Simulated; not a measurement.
# Pd2GdN4Mo4, a composed functional: a self-consistent calculation at fixed positions

Program: an electronic-structure code (development build), plane waves with its own PAW datasets. The cell is a stack of two films. It was generated, and needn't be a real material.

## Input

Lengths are in Å, energies in eV and positions fractional. Keys for the starting density, mixing and convergence are left out.

```yaml
crystal:
  lattice:
    - [4.069128, 0.123847, 0.017411]
    - [-0.123847, -4.038346, -0.173952]
    - [0.040313, 0.402753, 9.133578]
  atoms:
    - { symbol: Pd, position: [0.32729, 0.353785, 0.118776] }
    - { symbol: Pd, position: [0.819851, 0.867246, 0.128724] }
    - { symbol: Gd, position: [0.305204, 0.848544, 0.387258] }
    - { symbol: "N", position: [0.384309, 0.845069, 0.650286] }
    - { symbol: "N", position: [0.899453, 0.858949, 0.874341] }
    - { symbol: "N", position: [0.397949, 0.340858, 0.882269] }
    - { symbol: "N", position: [0.887874, 0.350219, 0.652569] }
    - { symbol: Mo, position: [0.38343, 0.847408, 0.867375] }
    - { symbol: Mo, position: [0.887653, 0.363312, 0.867802] }
    - { symbol: Mo, position: [0.38244, 0.349631, 0.657579] }
    - { symbol: Mo, position: [0.89698, 0.838398, 0.655595] }
kpoints:
  mp_grid: { grid: [5, 5, 2], shift: [0.0, 0.5, 0.0] }
magnetization:
  spin_polarized: false
scf:
  occupations: { method: fermi_dirac }
  lower_state_search: "off"
hamiltonian:
  pseudopotentials: { kind: paw }
  xc: { exchange: { slater: 0.68, b88: 0.32 }, correlation: vwn5 }
basis:
  ecutwfc: 420
```

## Result

- Free energy: -44151.8605 eV per cell, -4013.8055 eV per atom (its zero depends on the PAW datasets)
- Energy extrapolated to zero smearing: -44151.3606 eV per cell
- Valence electrons: 130
- k-points at the start of the run: 26
- Spin: not polarised

Electrons near each atom are the smooth valence density's integral over a sphere (radii in Å: Pd 1.40, Gd 1.40, N 1.02, Mo 1.40). The spheres may overlap, only waves up to 11 Å⁻¹ are summed, and the values aren't ionic charges.

| Atom | Electrons |
|---|---|
| Pd 1 | 17.29 |
| Pd 2 | 17.23 |
| Gd 3 | 15.90 |
| N 4 | 5.37 |
| N 5 | 5.33 |
| N 6 | 5.31 |
| N 7 | 5.32 |
| Mo 8 | 13.73 |
| Mo 9 | 13.73 |
| Mo 10 | 13.70 |
| Mo 11 | 13.77 |

Long-wave Fourier components of the smooth valence density, as its integral over the cell times exp(-iG·r), in electrons:

| h k l | d, Å | Re | Im |
|---|---|---|---|
| 0 0 1 | 9.108 | 16.1 | 20.3 |
| 0 0 2 | 4.554 | -10.0 | -14.1 |
| 1 0 0 | 4.063 | -4.16 | -12.9 |
| 0 1 0 | 4.021 | 7.30 | 10.6 |
| 0 1 -1 | 3.802 | -11.2 | -2.46 |
| 1 0 1 | 3.717 | -3.83 | 12.3 |
| 1 0 -1 | 3.704 | 8.22 | 5.11 |
| 0 1 1 | 3.566 | 0.52 | -14.9 |
| 0 1 -2 | 3.153 | 9.60 | -5.69 |
| 1 0 2 | 3.039 | 8.17 | -6.25 |
| 0 0 3 | 3.036 | -6.00 | -6.67 |
| 1 0 -2 | 3.025 | -11.4 | 0.64 |
| 1 -1 0 | 2.949 | 11.8 | 0.62 |
| 0 1 2 | 2.893 | -8.35 | 5.19 |

This state isn't known to be the ground state.
